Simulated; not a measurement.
# O4Ni2, a composed functional: a self-consistent calculation at fixed positions

Program: an electronic-structure code (development build), plane waves with its own PAW datasets. The cell is a known structure type with other elements put in, at an estimated volume. It was generated, and needn't be a real material.

## Input

Lengths are in Å, energies in eV and positions fractional. Keys for the starting density, mixing and convergence are left out.

```yaml
crystal:
  lattice:
    - [4.62527, 0.0, 0.0]
    - [0.0, 4.62527, 0.0]
    - [0.0, 0.0, 2.684723]
  atoms:
    - { symbol: O, position: [0.3018, 0.3018, 0.0] }
    - { symbol: O, position: [0.1982, 0.8018, 0.5] }
    - { symbol: O, position: [0.6982, 0.6982, 0.0] }
    - { symbol: O, position: [0.8018, 0.1982, 0.5] }
    - { symbol: Ni, position: [0.0, 0.0, 0.0] }
    - { symbol: Ni, position: [0.5, 0.5, 0.5] }
kpoints:
  mp_grid: { grid: [3, 3, 4], shift: [0, 0, 0] }
magnetization:
  spin_polarized: false
scf:
  occupations: { method: fermi_dirac, width: 0.0188 }
hamiltonian:
  pseudopotentials: { kind: paw }
  xc:
    exchange: hjs_pbesol
    correlation: pbesol
    exx: { coeff: 0.175, omega: 0.283 }
basis:
  ecutwfc: 420
```

## Result

The hybrid ran on the mesh above. Its free energy and density were then corrected to a 4×4×7 mesh, by adding the change that a PBEsol run showed between the two meshes.

- Free energy: -13861.2046 eV per cell, -2310.2008 eV per atom (its zero depends on the PAW datasets)
- Valence electrons: 60
- k-points at the start of the run: 9
- Spin: not polarised

Electrons near each atom are the smooth valence density's integral over a sphere (radii in Å: O 0.95, Ni 1.38). The spheres may overlap, only waves up to 11 Å⁻¹ are summed, and the values aren't ionic charges.

| Atom | Electrons |
|---|---|
| O 1 | 5.58 |
| O 2 | 5.58 |
| O 3 | 5.58 |
| O 4 | 5.58 |
| Ni 5 | 18.72 |
| Ni 6 | 18.72 |

Long-wave Fourier components of the smooth valence density, as the integral over the cell of the density times exp(-iG·r), in electrons:

| h k l | d, Å | Re | Im |
|---|---|---|---|
| 1 1 0 | 3.271 | 29.3 | 0.00 |
| 1 -1 0 | 3.271 | 29.3 | 0.00 |
| 0 1 1 | 2.322 | 18.6 | 0.00 |
| 0 1 -1 | 2.322 | 18.6 | 0.00 |
| 1 0 1 | 2.322 | 18.6 | 0.00 |
| 1 0 -1 | 2.322 | 18.6 | 0.00 |
| 0 2 0 | 2.313 | 12.0 | 0.00 |
| 2 0 0 | 2.313 | 12.0 | 0.00 |
| 1 1 1 | 2.075 | -11.2 | 0.00 |
| 1 1 -1 | 2.075 | -11.2 | 0.00 |
| 1 -1 1 | 2.075 | 11.2 | 0.00 |
| 1 -1 -1 | 2.075 | 11.2 | 0.00 |
| 1 2 0 | 2.068 | 7.19 | 0.00 |
| 1 -2 0 | 2.068 | -7.19 | 0.00 |

This state isn't known to be the ground state. Spin polarisation was switched off, and a magnetic state may lie much lower.
